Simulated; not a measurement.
# Sc2S2Ni3, a composed functional: a self-consistent calculation at fixed positions

Program: an electronic-structure code (development build), plane waves with its own PAW datasets. The cell is a known structure type with other elements put in, then strained and with its atoms displaced. It was generated, and needn't be a real material.

## Input

Lengths are in Å, energies in eV and positions fractional. Keys for the starting density, mixing and convergence are left out.

```yaml
crystal:
  lattice:
    - [5.069213, -0.079931, -0.054129]
    - [2.412637, 4.495257, 0.037121]
    - [2.414848, 1.511485, 4.353916]
  atoms:
    - { symbol: Sc, position: [0.542497, 0.456868, 0.486819] }
    - { symbol: S, position: [0.210256, 0.2672, 0.165072] }
    - { symbol: S, position: [0.741007, 0.789564, 0.796992] }
    - { symbol: Sc, position: [0.018363, 0.966922, 0.024637] }
    - { symbol: Ni, position: [0.026055, 0.490308, 0.524008] }
    - { symbol: Ni, position: [0.508944, 0.002658, 0.485528] }
    - { symbol: Ni, position: [0.510135, 0.483112, 0.016758] }
kpoints:
  mp_grid: { grid: [4, 4, 4], shift: [0.5, 0.5, 0.5] }
magnetization:
  spin_polarized: false
scf:
  occupations: { method: fermi_dirac, width: 0.0187 }
  lower_state_search: "off"
hamiltonian:
  pseudopotentials: { kind: paw }
  xc: { exchange: { slater: 0.6, rpbe: 0.4 }, correlation: pbe }
basis:
  ecutwfc: 420
```

## Result

- Free energy: -23296.3219 eV per cell, -3328.0460 eV per atom (its zero depends on the PAW datasets)
- Energy extrapolated to zero smearing: -23296.3199 eV per cell
- Valence electrons: 88
- k-points at the start of the run: 32
- Spin: not polarised

Electrons near each atom are the smooth valence density's integral over a sphere (radii in Å: Sc 1.40, S 1.32, Ni 1.38). The spheres may overlap, only waves up to 11 Å⁻¹ are summed, and the values aren't ionic charges.

| Atom | Electrons |
|---|---|
| Sc 1 | 9.78 |
| S 2 | 5.77 |
| S 3 | 5.99 |
| Sc 4 | 9.68 |
| Ni 5 | 18.15 |
| Ni 6 | 18.35 |
| Ni 7 | 18.81 |

Long-wave Fourier components of the smooth valence density, as its integral over the cell times exp(-iG·r), in electrons:

| h k l | d, Å | Re | Im |
|---|---|---|---|
| 0 0 1 | 4.357 | -12.3 | -2.27 |
| 1 0 0 | 4.305 | -14.7 | 0.64 |
| 0 1 0 | 4.253 | -14.7 | -3.47 |
| 1 1 1 | 4.106 | 41.4 | -6.20 |
| 0 1 1 | 3.764 | -6.68 | 0.89 |
| 1 0 1 | 3.647 | -5.25 | 2.71 |
| 1 1 0 | 3.640 | -6.71 | 4.14 |
| 1 0 -1 | 2.691 | 1.95 | -3.89 |
| 1 -1 0 | 2.644 | 1.36 | -2.17 |
| 0 1 -1 | 2.623 | 1.55 | 3.29 |
| 1 1 2 | 2.595 | 1.09 | 1.69 |
| 1 2 1 | 2.548 | 0.98 | 4.30 |
| 2 1 1 | 2.532 | -0.20 | -4.11 |
| 1 -1 -1 | 2.296 | 36.5 | -0.83 |

This state isn't known to be the ground state.
